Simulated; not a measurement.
# IrSb2F12, PBEsol: a self-consistent calculation at fixed positions

Program: an electronic-structure code (development build), plane waves with its own PAW datasets. The cell is a crystal's, with a point defect. It was generated, and needn't be a real material.

## Input

Lengths are in Å, energies in eV and positions fractional. Keys for the starting density, mixing and convergence are left out.

```yaml
crystal:
  lattice:
    - [5.157809, 0.001875, -0.000356]
    - [2.258176, 4.914067, -0.001768]
    - [0.148497, 2.277428, 8.380211]
  atoms:
    - { symbol: Ir, position: [0.510535, 0.509353, 0.501323] }
    - { symbol: Sb, position: [0.746565, 0.99947, 0.240911] }
    - { symbol: Sb, position: [0.278512, 0.999656, 0.767864] }
    - { symbol: F, position: [0.336467, 0.225872, 0.230038] }
    - { symbol: F, position: [0.610639, 0.764217, 0.778999] }
    - { symbol: F, position: [0.780266, 0.226343, 0.370423] }
    - { symbol: F, position: [0.210214, 0.769168, 0.631489] }
    - { symbol: F, position: [0.69312, 0.776469, 0.127843] }
    - { symbol: F, position: [0.317559, 0.237604, 0.868794] }
    - { symbol: F, position: [0.768788, 0.256955, 0.05633] }
    - { symbol: F, position: [0.191639, 0.763081, 0.941212] }
    - { symbol: F, position: [0.706161, 0.761083, 0.430947] }
    - { symbol: F, position: [0.324051, 0.221617, 0.585281] }
    - { symbol: F, position: [0.110946, 0.798097, 0.3017] }
    - { symbol: F, position: [0.8734, 0.205245, 0.713402] }
kpoints:
  mp_grid: { grid: [4, 4, 2], shift: [0.5, 0.5, 0.5] }
magnetization:
  spin_polarized: false
scf:
  occupations: { method: fermi_dirac }
  lower_state_search: "off"
hamiltonian:
  pseudopotentials: { kind: paw }
  xc: pbesol
basis:
  ecutwfc: 420
```

## Result

- Free energy: -34212.0337 eV per cell, -2280.8022 eV per atom (its zero depends on the PAW datasets)
- Energy extrapolated to zero smearing: -34211.9681 eV per cell
- Valence electrons: 131
- k-points at the start of the run: 16
- Spin: not polarised

Electrons near each atom are the smooth valence density's integral over a sphere (radii in Å: Ir 1.40, Sb 1.40, F 0.96). The spheres may overlap, only waves up to 11 Å⁻¹ are summed, and the values aren't ionic charges.

| Atom | Electrons |
|---|---|
| Ir 1 | 15.65 |
| Sb 2 | 14.80 |
| Sb 3 | 15.37 |
| F 4 | 6.69 |
| F 5 | 6.93 |
| F 6 | 6.75 |
| F 7 | 6.70 |
| F 8 | 6.74 |
| F 9 | 6.77 |
| F 10 | 6.70 |
| F 11 | 6.70 |
| F 12 | 6.80 |
| F 13 | 6.81 |
| F 14 | 6.83 |
| F 15 | 6.71 |

Long-wave Fourier components of the smooth valence density, as its integral over the cell times exp(-iG·r), in electrons:

| h k l | d, Å | Re | Im |
|---|---|---|---|
| 0 0 1 | 8.381 | -13.9 | 1.04 |
| 0 1 0 | 4.742 | 19.6 | 0.82 |
| 0 1 1 | 4.686 | 13.5 | -1.77 |
| 1 0 0 | 4.664 | -17.9 | 1.11 |
| 1 1 0 | 4.391 | 11.6 | -0.31 |
| 1 0 -1 | 4.254 | -20.5 | 2.41 |
| 0 0 2 | 4.191 | -16.1 | 2.01 |
| 1 1 1 | 4.157 | 16.4 | 0.70 |
| 1 0 1 | 3.917 | 39.2 | -4.77 |
| 0 1 -1 | 3.729 | 11.0 | -0.75 |
| 1 1 -1 | 3.668 | -37.2 | 0.61 |
| 0 1 2 | 3.650 | -37.9 | 3.53 |
| 1 1 2 | 3.291 | 15.5 | 1.25 |
| 1 0 -2 | 3.279 | -11.7 | 1.58 |

This state isn't known to be the ground state.
